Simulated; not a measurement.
# CuZn, PBE +U: a self-consistent calculation at fixed positions

Program: an electronic-structure code (development build), plane waves with its own PAW datasets. The cell is a known structure type with other elements put in, then strained and with its atoms displaced. It was generated, and needn't be a real material.

## Input

Lengths are in Å, energies in eV and positions fractional. Keys for the starting density, mixing and convergence are left out.

```yaml
crystal:
  lattice:
    - [3.001832, 0.119451, -0.018605]
    - [0.119451, 2.975399, 0.022621]
    - [-0.018605, 0.022621, 3.028127]
  atoms:
    - { symbol: Cu, position: [0.992926, 0.020095, 0.00766], spin: 1.0 }
    - { symbol: Zn, position: [0.513881, 0.49098, 0.500244] }
kpoints:
  mp_grid: { grid: [6, 6, 6], shift: [0.5, 0.0, 0.5] }
magnetization:
  spin_polarized: true
scf:
  occupations: { method: gaussian, width: 0.1026 }
hamiltonian:
  pseudopotentials: { kind: paw }
  xc: pbe
  hubbard:
    sites: [{ species: Cu, l: d, u_eff: 3.51 }]
    projectors: all-electron-ortho-atomic
basis:
  ecutwfc: 420
```

## Result

- Free energy: -9944.0494 eV per cell, -4972.0247 eV per atom (its zero depends on the PAW datasets)
- Energy extrapolated to zero smearing: -9944.0478 eV per cell
- Valence electrons: 31
- k-points at the start of the run: 108
- Spin: collinear, with every site's spin moment under 0.01 μB

Electrons near each atom are the smooth valence density's integral over a sphere (radii in Å: Cu 1.40, Zn 1.40). The spheres may overlap, only waves up to 11 Å⁻¹ are summed, and the values aren't ionic charges.

| Atom | Electrons |
|---|---|
| Cu 1 | 18.65 |
| Zn 2 | 11.43 |

Eigenvalues of the Hubbard occupation matrices (spin up; spin down):

- Cu 1 3d: 0.98 0.98 0.99 0.99 0.99; 0.98 0.98 0.99 0.99 0.99

Long-wave Fourier components of the smooth valence density, as its integral over the cell times exp(-iG·r), in electrons:

| h k l | d, Å | Re | Im |
|---|---|---|---|
| 0 0 1 | 3.028 | 6.17 | -0.69 |
| 1 0 0 | 2.994 | 6.18 | 1.39 |
| 0 1 0 | 2.968 | 6.04 | -2.32 |
| 1 1 0 | 2.198 | 19.0 | -1.21 |
| 1 0 -1 | 2.143 | 18.6 | 0.53 |
| 0 1 1 | 2.136 | 18.5 | -1.70 |
| 1 0 1 | 2.115 | 18.5 | -0.63 |
| 0 1 -1 | 2.103 | 18.4 | -0.54 |
| 1 -1 0 | 2.029 | 17.7 | 1.03 |
| 1 1 1 | 1.780 | 4.47 | -1.15 |
| 1 1 -1 | 1.777 | 4.54 | -0.18 |
| 1 -1 -1 | 1.701 | 4.18 | 2.93 |
| 1 -1 1 | 1.670 | 4.26 | 1.97 |
| 0 0 2 | 1.514 | 13.6 | -0.85 |

This state isn't known to be the ground state.
